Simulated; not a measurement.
# GaNi3N, a composed functional: a self-consistent calculation at fixed positions

Program: an electronic-structure code (development build), plane waves with its own PAW datasets. The cell is a known structure type with other elements put in, then strained and with its atoms displaced. It was generated, and needn't be a real material.

## Input

Lengths are in Å, energies in eV and positions fractional. Keys for the starting density, mixing and convergence are left out.

```yaml
crystal:
  lattice:
    - [3.749316, -0.065203, 0.026197]
    - [-0.065203, 3.677822, -0.052734]
    - [0.026197, -0.052734, 3.783329]
  atoms:
    - { symbol: Ga, position: [0.961054, 0.96884, 0.009893] }
    - { symbol: Ni, position: [0.01506, 0.517976, 0.522867], spin: 2.0 }
    - { symbol: Ni, position: [0.528563, 0.017325, 0.512567], spin: 2.0 }
    - { symbol: Ni, position: [0.513942, 0.533515, 0.977583], spin: 2.0 }
    - { symbol: "N", position: [0.5133, 0.449453, 0.496729] }
kpoints:
  mp_grid: { grid: [3, 3, 3], shift: [0, 0, 0] }
magnetization:
  spin_polarized: true
scf:
  occupations: { method: fermi_dirac, width: 0.0194 }
hamiltonian:
  pseudopotentials: { kind: paw }
  xc:
    exchange: pbe
    correlation: pbe
    exx: [{ coeff: 0.184, omega: 1.118 }, { coeff: 0.039 }]
basis:
  ecutwfc: 420
```

## Result

The hybrid ran on the mesh above. Its free energy and density were then corrected to a 5×5×5 mesh, by adding the change that a PBE run showed between the two meshes.

- Free energy: -21682.1206 eV per cell, -4336.4241 eV per atom (its zero depends on the PAW datasets)
- Valence electrons: 72
- k-points at the start of the run: 14
- Spin: collinear, with every site's spin moment under 0.01 μB

Electrons near each atom are the smooth valence density's integral over a sphere (radii in Å: Ga 1.40, Ni 1.38, N 1.02). The spheres may overlap, only waves up to 11 Å⁻¹ are summed, and the values aren't ionic charges.

| Atom | Electrons |
|---|---|
| Ga 1 | 12.26 |
| Ni 2 | 18.39 |
| Ni 3 | 18.89 |
| Ni 4 | 18.38 |
| N 5 | 5.40 |

Long-wave Fourier components of the smooth valence density, as its integral over the cell times exp(-iG·r), in electrons:

| h k l | d, Å | Re | Im |
|---|---|---|---|
| 0 0 1 | 3.782 | -8.62 | 4.74 |
| 1 0 0 | 3.747 | -8.70 | 5.36 |
| 0 1 0 | 3.675 | -8.27 | 3.96 |
| 1 0 1 | 2.680 | -1.63 | 0.46 |
| 0 1 -1 | 2.673 | -1.04 | 8.34 |
| 1 -1 0 | 2.671 | -1.74 | 1.46 |
| 1 0 -1 | 2.645 | -1.58 | 3.23 |
| 0 1 1 | 2.600 | -1.85 | 2.20 |
| 1 1 0 | 2.579 | -2.10 | 6.78 |
| 1 -1 1 | 2.213 | 38.7 | 0.68 |
| 1 -1 -1 | 2.152 | 38.4 | 3.48 |
| 1 1 -1 | 2.141 | 36.0 | -4.76 |
| 1 1 1 | 2.120 | 36.0 | -7.40 |
| 0 0 2 | 1.891 | 37.5 | -2.32 |

This state isn't known to be the ground state.
